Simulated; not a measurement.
# SeTh, PBE: a self-consistent calculation at fixed positions

Program: an electronic-structure code (development build), plane waves with its own PAW datasets. The cell matches entry 1536157 of the Crystallography Open Database, at 1.034 times its volume per atom.

## Input

Lengths are in Å, energies in eV and positions fractional. Keys for the starting density, mixing and convergence are left out.

```yaml
crystal:
  lattice:
    - [0.0, 2.964677, 2.964677]
    - [2.964677, 0.0, 2.964677]
    - [2.964677, 2.964677, 0.0]
  atoms:
    - { symbol: Se, position: [0.5, 0.5, 0.5] }
    - { symbol: Th, position: [0.0, 0.0, 0.0] }
kpoints:
  mp_grid: { grid: [5, 5, 5], shift: [0.0, 0.0, 0.0] }
magnetization:
  spin_polarized: false
scf:
  occupations: { method: fermi_dirac }
  lower_state_search: "off"
hamiltonian:
  pseudopotentials: { kind: paw }
  xc: pbe
basis:
  ecutwfc: 420
```

## Result

- Free energy: -18705.8191 eV per cell, -9352.9096 eV per atom (its zero depends on the PAW datasets)
- Energy extrapolated to zero smearing: -18705.7844 eV per cell
- Valence electrons: 28
- k-points at the start of the run: 10
- Spin: not polarised

Electrons near each atom are the smooth valence density's integral over a sphere (radii in Å: Se 1.40, Th 1.40). The spheres may overlap, only waves up to 11 Å⁻¹ are summed, and the values aren't ionic charges.

| Atom | Electrons |
|---|---|
| Se 1 | 15.33 |
| Th 2 | 8.57 |

Long-wave Fourier components of the smooth valence density, as its integral over the cell times exp(-iG·r), in electrons:

| h k l | d, Å | Re | Im |
|---|---|---|---|
| 0 0 1 | 3.423 | -6.93 | 0.00 |
| 0 1 0 | 3.423 | -6.93 | 0.00 |
| 1 0 0 | 3.423 | -6.93 | 0.00 |
| 1 1 1 | 3.423 | -6.93 | 0.00 |
| 0 1 1 | 2.965 | 14.5 | 0.00 |
| 1 0 1 | 2.965 | 14.5 | 0.00 |
| 1 1 0 | 2.965 | 14.5 | 0.00 |
| 0 1 -1 | 2.096 | 9.49 | 0.00 |
| 1 0 -1 | 2.096 | 9.49 | 0.00 |
| 1 1 2 | 2.096 | 9.49 | 0.00 |
| 1 -1 0 | 2.096 | 9.49 | 0.00 |
| 1 2 1 | 2.096 | 9.49 | 0.00 |
| 2 1 1 | 2.096 | 9.49 | 0.00 |
| 0 1 2 | 1.788 | -6.37 | 0.00 |

This state isn't known to be the ground state.
